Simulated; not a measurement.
# Dy2, PBE: a self-consistent calculation at fixed positions

Program: an electronic-structure code (development build), plane waves with its own PAW datasets. The system is an isolated atom, molecule or cluster in a periodic box.

## Input

Lengths are in Å, energies in eV and positions fractional. Keys for the starting density, mixing and convergence are left out.

```yaml
crystal:
  lattice:
    - [12.480847, 0.0, 0.0]
    - [0.0, 10.802982, 0.0]
    - [0.0, 0.0, 12.905918]
  atoms:
    - { symbol: Dy, position: [0.29319, 0.335489, 0.592115] }
    - { symbol: Dy, position: [0.534898, 0.513247, 0.296741] }
kpoints:
  mp_grid: { grid: [1, 1, 1], shift: [0.0, 0.0, 0.0] }
magnetization:
  spin_polarized: false
scf:
  occupations: { method: fermi_dirac }
  lower_state_search: "off"
hamiltonian:
  pseudopotentials: { kind: paw }
  xc: pbe
basis:
  ecutwfc: 420
```

## Result

- Free energy: -21199.7252 eV per cell, -10599.8626 eV per atom (its zero depends on the PAW datasets)
- Energy extrapolated to zero smearing: -21198.8839 eV per cell
- Valence electrons: 40
- k-points at the start of the run: 1
- Spin: not polarised

Electrons near each atom are the smooth valence density's integral over a sphere (radii in Å: Dy 1.40). The spheres may overlap, only waves up to 11 Å⁻¹ are summed, and the values aren't ionic charges.

| Atom | Electrons |
|---|---|
| Dy 1 | 17.77 |
| Dy 2 | 17.77 |

Long-wave Fourier components of the smooth valence density, as its integral over the cell times exp(-iG·r), in electrons:

| h k l | d, Å | Re | Im |
|---|---|---|---|
| 0 0 1 | 12.906 | -21.7 | -7.91 |
| 1 0 0 | 12.481 | -23.9 | -14.3 |
| 0 1 0 | 10.803 | -28.6 | -14.7 |
| 1 0 1 | 8.972 | 23.1 | 28.5 |
| 1 0 -1 | 8.972 | -4.21 | -0.81 |
| 0 1 1 | 8.284 | 23.3 | 25.2 |
| 0 1 -1 | 8.284 | 3.10 | 0.39 |
| 1 1 0 | 8.168 | 4.85 | 7.82 |
| 1 -1 0 | 8.168 | 35.9 | 2.33 |
| 1 1 1 | 6.902 | -6.74 | -32.2 |
| 1 1 -1 | 6.902 | 17.4 | 13.7 |
| 1 -1 1 | 6.902 | -24.3 | -10.7 |
| 1 -1 -1 | 6.902 | -14.6 | 4.27 |
| 0 0 2 | 6.453 | -7.52 | -6.31 |

This state isn't known to be the ground state.
